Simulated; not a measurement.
# Ge2Zr2S2, a composed functional: a self-consistent calculation at fixed positions

Program: an electronic-structure code (development build), plane waves with its own PAW datasets. The cell is a crystal's, with a point defect. It was generated, and needn't be a real material.

## Input

Lengths are in Å, energies in eV and positions fractional. Keys for the starting density, mixing and convergence are left out.

```yaml
crystal:
  lattice:
    - [3.5245, 0.178458, -0.028527]
    - [0.178458, 3.599567, -0.063375]
    - [-0.063089, -0.140156, 8.006774]
  atoms:
    - { symbol: Ge, position: [0.971962, 0.569137, 0.282745] }
    - { symbol: Zr, position: [0.468064, 0.974618, 0.739776] }
    - { symbol: S, position: [0.065225, 0.516925, 0.629352] }
    - { symbol: S, position: [0.508185, 0.963633, 0.362895] }
    - { symbol: Ge, position: [0.997072, 0.946071, 0.99268] }
    - { symbol: Zr, position: [0.558557, 0.527926, 0.008879] }
kpoints:
  mp_grid: { grid: [5, 5, 3], shift: [0.0, 0.0, 0.0] }
magnetization:
  spin_polarized: false
scf:
  occupations: { method: fermi_dirac }
  lower_state_search: "off"
hamiltonian:
  pseudopotentials: { kind: paw }
  xc: { exchange: { rpbe: 0.1, slater: 0.9 }, correlation: pbe }
basis:
  ecutwfc: 420
```

## Result

- Free energy: -18199.9953 eV per cell, -3033.3325 eV per atom (its zero depends on the PAW datasets)
- Energy extrapolated to zero smearing: -18199.9474 eV per cell
- Valence electrons: 64
- k-points at the start of the run: 38
- Spin: not polarised

Electrons near each atom are the smooth valence density's integral over a sphere (radii in Å: Ge 1.40, Zr 1.40, S 1.32). The spheres may overlap, only waves up to 11 Å⁻¹ are summed, and the values aren't ionic charges.

| Atom | Electrons |
|---|---|
| Ge 1 | 13.14 |
| Zr 2 | 10.40 |
| S 3 | 5.42 |
| S 4 | 5.35 |
| Ge 5 | 13.84 |
| Zr 6 | 10.75 |

Long-wave Fourier components of the smooth valence density, as the integral over the cell of the density times exp(-iG·r), in electrons:

| h k l | d, Å | Re | Im |
|---|---|---|---|
| 0 0 1 | 8.002 | 13.4 | -2.30 |
| 0 0 2 | 4.001 | 0.38 | 3.61 |
| 0 1 0 | 3.584 | 0.31 | 11.5 |
| 1 0 0 | 3.511 | 7.14 | 2.05 |
| 0 1 -1 | 3.313 | 1.53 | -8.90 |
| 1 0 -1 | 3.231 | -1.64 | 14.0 |
| 0 1 1 | 3.231 | 8.00 | 14.7 |
| 1 0 1 | 3.200 | 6.67 | -8.03 |
| 0 1 -2 | 2.716 | 7.58 | -2.03 |
| 0 0 3 | 2.667 | 23.5 | 3.01 |
| 1 0 -2 | 2.657 | 2.81 | 0.07 |
| 1 1 0 | 2.643 | -4.38 | 1.62 |
| 0 1 2 | 2.626 | 3.95 | 1.01 |
| 1 0 2 | 2.622 | -0.16 | 3.18 |

This state isn't known to be the ground state.
